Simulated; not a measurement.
# S2Sc2Hg4Se4, a composed functional: a self-consistent calculation at fixed positions

Program: an electronic-structure code (development build), plane waves with its own PAW datasets. The cell is a stack of two films. It was generated, and needn't be a real material.

## Input

Lengths are in Å, energies in eV and positions fractional. Keys for the starting density, mixing and convergence are left out.

```yaml
crystal:
  lattice:
    - [3.983088, -0.014626, 0.00161]
    - [1.978877, 3.456608, 0.015863]
    - [0.008684, 0.09375, 21.426732]
  atoms:
    - { symbol: S, position: [0.761949, 0.18212, 0.028378] }
    - { symbol: S, position: [0.043408, 0.493233, 0.14959] }
    - { symbol: Sc, position: [0.435356, 0.791194, 0.096662] }
    - { symbol: Sc, position: [0.834722, 0.144738, 0.214091] }
    - { symbol: Hg, position: [0.886389, 0.661956, 0.300847] }
    - { symbol: Hg, position: [0.14559, 0.051817, 0.493381] }
    - { symbol: Hg, position: [0.532684, 0.322315, 0.664841] }
    - { symbol: Hg, position: [0.832139, 0.652979, 0.841106] }
    - { symbol: Se, position: [0.524264, 0.280633, 0.385689] }
    - { symbol: Se, position: [0.871622, 0.592004, 0.573297] }
    - { symbol: Se, position: [0.208638, 0.915471, 0.735728] }
    - { symbol: Se, position: [0.511444, 0.255939, 0.913966] }
kpoints:
  mp_grid: { grid: [5, 5, 1], shift: [0.5, 0.0, 0.5] }
magnetization:
  spin_polarized: false
scf:
  occupations: { method: fermi_dirac }
  lower_state_search: "off"
hamiltonian:
  pseudopotentials: { kind: paw }
  xc: { exchange: r2scan, correlation: pbesol }
basis:
  ecutwfc: 500
```

## Result

- Free energy: -83414.9065 eV per cell, -6951.2422 eV per atom (its zero depends on the PAW datasets)
- Energy extrapolated to zero smearing: -83414.8226 eV per cell
- Valence electrons: 178
- k-points at the start of the run: 13
- Spin: not polarised

Electrons near each atom are the smooth valence density's integral over a sphere (radii in Å: S 1.32, Sc 1.40, Hg 1.40, Se 1.40). The spheres may overlap, only waves up to 11 Å⁻¹ are summed, and the values aren't ionic charges.

| Atom | Electrons |
|---|---|
| S 1 | 5.27 |
| S 2 | 5.63 |
| Sc 3 | 9.54 |
| Sc 4 | 9.58 |
| Hg 5 | 18.64 |
| Hg 6 | 18.42 |
| Hg 7 | 18.48 |
| Hg 8 | 18.43 |
| Se 9 | 14.85 |
| Se 10 | 14.95 |
| Se 11 | 14.95 |
| Se 12 | 14.86 |

Long-wave Fourier components of the smooth valence density, as its integral over the cell times exp(-iG·r), in electrons:

| h k l | d, Å | Re | Im |
|---|---|---|---|
| 0 0 1 | 21.426 | -18.7 | 12.1 |
| 0 0 2 | 10.713 | -12.0 | 6.08 |
| 0 0 3 | 7.142 | -3.15 | 8.02 |
| 0 0 4 | 5.356 | -12.1 | -4.42 |
| 0 0 5 | 4.285 | -28.7 | -2.39 |
| 0 0 6 | 3.571 | 4.15 | -13.9 |
| 1 0 0 | 3.464 | 0.65 | 18.4 |
| 0 1 0 | 3.464 | -6.54 | -6.40 |
| 1 1 0 | 3.442 | -4.16 | 8.26 |
| 0 1 1 | 3.424 | -1.28 | 5.63 |
| 1 0 -1 | 3.421 | -20.4 | 17.9 |
| 1 0 1 | 3.418 | -4.06 | -2.65 |
| 0 1 -1 | 3.415 | -0.61 | 8.09 |
| 1 1 1 | 3.401 | 2.49 | 10.4 |

This state isn't known to be the ground state.
